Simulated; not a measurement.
# SrAs4Rh6, r2SCAN: a self-consistent calculation at fixed positions

Program: an electronic-structure code (development build), plane waves with its own PAW datasets. The cell is a slab in vacuum. It was generated, and needn't be a real material.

## Input

Lengths are in Å, energies in eV and positions fractional. Keys for the starting density, mixing and convergence are left out.

```yaml
crystal:
  lattice:
    - [3.893402, 0.0, 0.0]
    - [-0.00386, -7.354996, 0.0]
    - [0.0, 0.0, 17.896823]
  atoms:
    - { symbol: Sr, position: [0.939174, 0.711289, 0.199297] }
    - { symbol: As, position: [0.542238, 0.016278, 0.126734] }
    - { symbol: As, position: [0.523806, 0.730525, 0.325356] }
    - { symbol: As, position: [0.505413, 0.471766, 0.122351] }
    - { symbol: Rh, position: [0.95224, 0.427644, 0.028942] }
    - { symbol: Rh, position: [0.000692, 0.219245, 0.166918] }
    - { symbol: Rh, position: [0.041718, 0.020135, 0.032934] }
    - { symbol: As, position: [0.000249, 0.234958, 0.302147] }
    - { symbol: Rh, position: [0.446567, 0.465112, 0.265681] }
    - { symbol: Rh, position: [0.494377, 0.72022, 0.059946] }
    - { symbol: Rh, position: [0.499125, 0.050939, 0.281896] }
kpoints:
  mp_grid: { grid: [5, 3, 1], shift: [0.0, 0.5, 0.0] }
magnetization:
  spin_polarized: false
scf:
  occupations: { method: gaussian, width: 0.0717 }
  lower_state_search: "off"
hamiltonian:
  pseudopotentials: { kind: paw }
  xc: r2scan
basis:
  ecutwfc: 500
```

## Result

- Free energy: -61502.5806 eV per cell, -5591.1437 eV per atom (its zero depends on the PAW datasets)
- Energy extrapolated to zero smearing: -61502.5693 eV per cell
- Valence electrons: 172
- k-points at the start of the run: 8
- Spin: not polarised

Electrons near each atom are the smooth valence density's integral over a sphere (radii in Å: Sr 1.40, As 1.40, Rh 1.40). The spheres may overlap, only waves up to 11 Å⁻¹ are summed, and the values aren't ionic charges.

| Atom | Electrons |
|---|---|
| Sr 1 | 8.26 |
| As 2 | 14.24 |
| As 3 | 14.20 |
| As 4 | 14.58 |
| Rh 5 | 16.00 |
| Rh 6 | 16.29 |
| Rh 7 | 16.02 |
| As 8 | 14.29 |
| Rh 9 | 16.42 |
| Rh 10 | 16.41 |
| Rh 11 | 16.27 |

Long-wave Fourier components of the smooth valence density, as its integral over the cell times exp(-iG·r), in electrons:

| h k l | d, Å | Re | Im |
|---|---|---|---|
| 0 0 1 | 17.897 | 64.3 | -118 |
| 0 0 2 | 8.948 | -23.7 | -41.2 |
| 0 1 0 | 7.355 | -1.17 | -12.7 |
| 0 1 1 | 6.803 | -14.8 | -2.41 |
| 0 1 -1 | 6.803 | 11.3 | -3.01 |
| 0 0 3 | 5.966 | 28.4 | -8.56 |
| 0 1 2 | 5.682 | -5.51 | 15.5 |
| 0 1 -2 | 5.682 | 4.62 | 12.9 |
| 0 1 3 | 4.633 | 13.6 | 7.05 |
| 0 1 -3 | 4.633 | -13.0 | 9.50 |
| 0 0 4 | 4.474 | 12.3 | -53.5 |
| 1 0 0 | 3.893 | -17.3 | 3.10 |
| 0 1 4 | 3.822 | 4.34 | -6.25 |
| 0 1 -4 | 3.822 | -12.9 | -4.42 |

This state isn't known to be the ground state.
